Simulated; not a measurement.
# Hf2Sc4, PBE +U: a self-consistent calculation at fixed positions

Program: an electronic-structure code (development build), plane waves with its own PAW datasets. The cell is a known structure type with other elements put in, at an estimated volume. It was generated, and needn't be a real material.

## Input

Lengths are in Å, energies in eV and positions fractional. Keys for the starting density, mixing and convergence are left out.

```yaml
crystal:
  lattice:
    - [0.0, 3.937596, 3.937596]
    - [3.937596, 0.0, 3.937596]
    - [3.937596, 3.937596, 0.0]
  atoms:
    - { symbol: Hf, position: [0.0, 0.0, 0.0] }
    - { symbol: Hf, position: [0.25, 0.25, 0.25] }
    - { symbol: Sc, position: [0.625, 0.625, 0.625] }
    - { symbol: Sc, position: [0.125, 0.625, 0.625] }
    - { symbol: Sc, position: [0.625, 0.625, 0.125] }
    - { symbol: Sc, position: [0.625, 0.125, 0.625] }
kpoints:
  mp_grid: { grid: [4, 4, 4], shift: [0.0, 0.0, 0.0] }
magnetization:
  spin_polarized: false
scf:
  occupations: { method: fermi_dirac, width: 0.0565 }
  lower_state_search: "off"
hamiltonian:
  pseudopotentials: { kind: paw }
  xc: pbe
  hubbard:
    projectors: all-electron-ortho-atomic
    sites: [{ species: Hf, l: d, u_eff: 1.85 }]
basis:
  ecutwfc: 420
```

## Result

- Free energy: -39978.8644 eV per cell, -6663.1441 eV per atom (its zero depends on the PAW datasets)
- Energy extrapolated to zero smearing: -39978.7983 eV per cell
- Valence electrons: 96
- k-points at the start of the run: 8
- Spin: not polarised

Electrons near each atom are the smooth valence density's integral over a sphere (radii in Å: Hf 1.40, Sc 1.40). The spheres may overlap, only waves up to 11 Å⁻¹ are summed, and the values aren't ionic charges.

| Atom | Electrons |
|---|---|
| Hf 1 | 23.82 |
| Hf 2 | 23.82 |
| Sc 3 | 9.93 |
| Sc 4 | 9.93 |
| Sc 5 | 9.93 |
| Sc 6 | 9.93 |

Eigenvalues of the Hubbard occupation matrices (for one spin):

- Hf 1 5d: 0.22 0.22 0.33 0.33 0.33
- Hf 2 5d: 0.22 0.22 0.33 0.33 0.33

Long-wave Fourier components of the smooth valence density, as its integral over the cell times exp(-iG·r), in electrons:

| h k l | d, Å | Re | Im |
|---|---|---|---|
| 0 0 1 | 4.547 | 9.48 | -9.48 |
| 0 1 0 | 4.547 | 9.48 | -9.48 |
| 1 0 0 | 4.547 | 9.48 | -9.48 |
| 1 1 1 | 4.547 | 9.48 | 9.48 |
| 0 1 -1 | 2.784 | 32.9 | 0.00 |
| 1 0 -1 | 2.784 | 32.9 | 0.00 |
| 1 1 2 | 2.784 | 32.9 | 0.00 |
| 1 2 1 | 2.784 | 32.9 | 0.00 |
| 1 -1 0 | 2.784 | 32.9 | 0.00 |
| 2 1 1 | 2.784 | 32.9 | 0.00 |
| 1 1 -1 | 2.374 | 21.5 | -21.5 |
| 1 2 0 | 2.374 | 21.5 | 21.5 |
| 1 2 2 | 2.374 | 21.5 | -21.5 |
| 2 1 0 | 2.374 | 21.5 | 21.5 |

This state isn't known to be the ground state.
